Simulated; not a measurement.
# TbS2Rb, a composed functional: a self-consistent calculation at fixed positions

Program: an electronic-structure code (development build), plane waves with its own PAW datasets. The cell is strained, with displaced atoms. It was generated, and needn't be a real material.

## Input

Lengths are in Å, energies in eV and positions fractional. Keys for the starting density, mixing and convergence are left out.

```yaml
crystal:
  lattice:
    - [2.066576, 3.432331, -0.04008]
    - [-1.944886, 3.362074, -0.040721]
    - [-1.984252, 1.010089, 7.695733]
  atoms:
    - { symbol: Tb, position: [0.483127, 0.041925, 0.512767] }
    - { symbol: S, position: [0.223605, 0.534119, 0.709232] }
    - { symbol: S, position: [0.782626, 0.423405, 0.312673] }
    - { symbol: Rb, position: [0.991112, 0.051871, 0.982899] }
kpoints:
  mp_grid: { grid: [5, 6, 3], shift: [0.0, 0.0, 0.0] }
magnetization:
  spin_polarized: false
scf:
  occupations: { method: fermi_dirac }
  lower_state_search: standard
hamiltonian:
  pseudopotentials: { kind: paw }
  xc: { exchange: r2scan, correlation: pbe }
basis:
  ecutwfc: 500
```

## Result

- Free energy: -15047.8377 eV per cell, -3761.9594 eV per atom (its zero depends on the PAW datasets)
- Energy extrapolated to zero smearing: -15047.8370 eV per cell
- Valence electrons: 40
- k-points at the start of the run: 46
- Spin: not polarised

Electrons near each atom are the smooth valence density's integral over a sphere (radii in Å: Tb 1.40, S 1.32, Rb 1.40). The spheres may overlap, only waves up to 11 Å⁻¹ are summed, and the values aren't ionic charges.

| Atom | Electrons |
|---|---|
| Tb 1 | 16.73 |
| S 2 | 5.50 |
| S 3 | 5.43 |
| Rb 4 | 7.52 |

Long-wave Fourier components of the smooth valence density, as its integral over the cell times exp(-iG·r), in electrons:

| h k l | d, Å | Re | Im |
|---|---|---|---|
| 0 0 1 | 7.708 | -12.9 | 2.42 |
| 0 0 2 | 3.854 | 12.6 | -0.17 |
| 1 0 0 | 3.462 | -6.42 | -1.12 |
| 1 1 0 | 3.370 | -6.63 | 0.83 |
| 1 0 -1 | 3.367 | 10.6 | 1.75 |
| 0 1 1 | 3.358 | -7.18 | 3.15 |
| 0 1 0 | 3.273 | 10.4 | -5.50 |
| 1 1 1 | 3.237 | 10.3 | -3.90 |
| 1 0 1 | 2.984 | 20.3 | 0.54 |
| 1 1 -1 | 2.958 | 19.8 | -1.52 |
| 0 1 2 | 2.915 | 19.2 | -5.11 |
| 1 0 -2 | 2.810 | -4.62 | -3.21 |
| 0 1 -1 | 2.756 | -4.44 | 1.04 |
| 1 1 2 | 2.707 | -4.40 | 3.07 |

This state isn't known to be the ground state.
